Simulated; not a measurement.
# LiCs2S6Ga, r2SCAN: a self-consistent calculation at fixed positions

Program: an electronic-structure code (development build), plane waves with its own PAW datasets. The cell is a known structure type with other elements put in, then strained and with its atoms displaced. It was generated, and needn't be a real material.

## Input

Lengths are in Å, energies in eV and positions fractional. Keys for the starting density, mixing and convergence are left out.

```yaml
crystal:
  lattice:
    - [3.467074, 6.320321, -0.010422]
    - [-3.594987, 6.394171, 0.012717]
    - [-0.018832, 0.001078, 5.648176]
  atoms:
    - { symbol: Li, position: [0.015161, 0.996409, 0.467057] }
    - { symbol: Cs, position: [0.341437, 0.327303, 0.302401] }
    - { symbol: Cs, position: [0.683508, 0.659525, 0.731114] }
    - { symbol: S, position: [0.123095, 0.179344, 0.770742] }
    - { symbol: S, position: [0.662101, 0.196596, 0.763188] }
    - { symbol: S, position: [0.130999, 0.715373, 0.794135] }
    - { symbol: S, position: [0.29218, 0.853744, 0.227387] }
    - { symbol: S, position: [0.88641, 0.878595, 0.242792] }
    - { symbol: S, position: [0.855344, 0.278432, 0.219398] }
    - { symbol: Ga, position: [0.016792, 0.005249, 0.979596] }
kpoints:
  mp_grid: { grid: [3, 3, 3], shift: [0.5, 0.0, 0.0] }
magnetization:
  spin_polarized: false
scf:
  occupations: { method: gaussian, width: 0.1345 }
  lower_state_search: "off"
hamiltonian:
  pseudopotentials: { kind: paw }
  xc: r2scan
basis:
  ecutwfc: 500
```

## Result

- Free energy: -20803.0220 eV per cell, -2080.3022 eV per atom (its zero depends on the PAW datasets)
- Energy extrapolated to zero smearing: -20802.9670 eV per cell
- Valence electrons: 70
- k-points at the start of the run: 14
- Spin: not polarised

Electrons near each atom are the smooth valence density's integral over a sphere (radii in Å: Li 1.40, Cs 1.40, S 1.32, Ga 1.40). The spheres may overlap, only waves up to 11 Å⁻¹ are summed, and the values aren't ionic charges.

| Atom | Electrons |
|---|---|
| Li 1 | 3.77 |
| Cs 2 | 6.69 |
| Cs 3 | 6.70 |
| S 4 | 5.25 |
| S 5 | 5.08 |
| S 6 | 5.26 |
| S 7 | 5.26 |
| S 8 | 5.24 |
| S 9 | 5.21 |
| Ga 10 | 13.26 |

Long-wave Fourier components of the smooth valence density, as its integral over the cell times exp(-iG·r), in electrons:

| h k l | d, Å | Re | Im |
|---|---|---|---|
| 1 1 0 | 6.356 | 18.4 | -1.02 |
| 0 1 0 | 6.227 | 15.9 | -2.47 |
| 1 0 0 | 6.120 | 17.5 | -1.53 |
| 0 0 1 | 5.648 | 10.3 | 1.26 |
| 1 1 1 | 4.223 | 14.5 | -3.90 |
| 1 1 -1 | 4.221 | 6.97 | -0.80 |
| 0 1 1 | 4.196 | 7.13 | -1.31 |
| 0 1 -1 | 4.171 | 12.2 | 2.57 |
| 1 0 -1 | 4.162 | 14.8 | -1.23 |
| 1 0 1 | 4.139 | 6.33 | -0.36 |
| 1 2 0 | 3.667 | 15.3 | -1.12 |
| 2 1 0 | 3.601 | 14.9 | -2.61 |
| 1 -1 0 | 3.530 | 14.1 | -3.03 |
| 2 2 0 | 3.178 | 0.19 | -0.55 |

This state isn't known to be the ground state.
